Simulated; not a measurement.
# P2O7As2, r2SCAN: a self-consistent calculation at fixed positions

Program: an electronic-structure code (development build), plane waves with its own PAW datasets. The cell is a known structure type with other elements put in, at an estimated volume. It was generated, and needn't be a real material.

## Input

Lengths are in Å, energies in eV and positions fractional. Keys for the starting density, mixing and convergence are left out.

```yaml
crystal:
  lattice:
    - [3.524942, 4.191516, 0.0]
    - [3.524942, -4.191516, 0.0]
    - [1.526738, 0.0, -4.471963]
  atoms:
    - { symbol: P, position: [0.1998, 0.1998, 0.0883] }
    - { symbol: P, position: [0.8002, 0.8002, 0.9117] }
    - { symbol: O, position: [0.0, 0.0, 0.0] }
    - { symbol: O, position: [0.3568, 0.0502, 0.2708] }
    - { symbol: O, position: [0.9498, 0.6432, 0.7292] }
    - { symbol: O, position: [0.6432, 0.9498, 0.7292] }
    - { symbol: O, position: [0.0502, 0.3568, 0.2708] }
    - { symbol: O, position: [0.3759, 0.3759, 0.7839] }
    - { symbol: O, position: [0.6241, 0.6241, 0.2161] }
    - { symbol: As, position: [0.3122, 0.6878, 0.5] }
    - { symbol: As, position: [0.6878, 0.3122, 0.5] }
kpoints:
  mp_grid: { grid: [4, 4, 4], shift: [0.0, 0.0, 0.5] }
magnetization:
  spin_polarized: false
scf:
  occupations: { method: fermi_dirac, width: 0.1422 }
  lower_state_search: "off"
hamiltonian:
  pseudopotentials: { kind: paw }
  xc: r2scan
basis:
  ecutwfc: 500
```

## Result

- Free energy: -15223.8946 eV per cell, -1383.9904 eV per atom (its zero depends on the PAW datasets)
- Energy extrapolated to zero smearing: -15223.7648 eV per cell
- Valence electrons: 82
- k-points at the start of the run: 20
- Spin: not polarised

Electrons near each atom are the smooth valence density's integral over a sphere (radii in Å: P 1.39, O 0.95, As 1.40). The spheres may overlap, only waves up to 11 Å⁻¹ are summed, and the values aren't ionic charges.

| Atom | Electrons |
|---|---|
| P 1 | 9.10 |
| P 2 | 9.10 |
| O 3 | 6.07 |
| O 4 | 5.90 |
| O 5 | 5.90 |
| O 6 | 5.90 |
| O 7 | 5.90 |
| O 8 | 5.94 |
| O 9 | 5.94 |
| As 10 | 14.14 |
| As 11 | 14.14 |

Long-wave Fourier components of the smooth valence density, as its integral over the cell times exp(-iG·r), in electrons:

| h k l | d, Å | Re | Im |
|---|---|---|---|
| 0 1 0 | 5.220 | -6.43 | 0.00 |
| 1 0 0 | 5.220 | -6.43 | 0.00 |
| 0 0 1 | 4.472 | -14.6 | 0.00 |
| 1 -1 0 | 4.191 | -3.40 | 0.00 |
| 0 1 1 | 3.921 | 6.50 | 0.00 |
| 1 0 1 | 3.921 | 6.50 | 0.00 |
| 1 1 0 | 3.336 | 7.14 | 0.00 |
| 1 1 1 | 3.218 | -36.4 | 0.00 |
| 1 -1 1 | 3.058 | 24.1 | 0.00 |
| 1 -1 -1 | 3.058 | 24.1 | 0.00 |
| 0 1 -1 | 3.038 | 16.3 | 0.00 |
| 1 0 -1 | 3.038 | 16.3 | 0.00 |
| 0 2 0 | 2.610 | -5.84 | 0.00 |
| 2 0 0 | 2.610 | -5.84 | 0.00 |

This state isn't known to be the ground state.
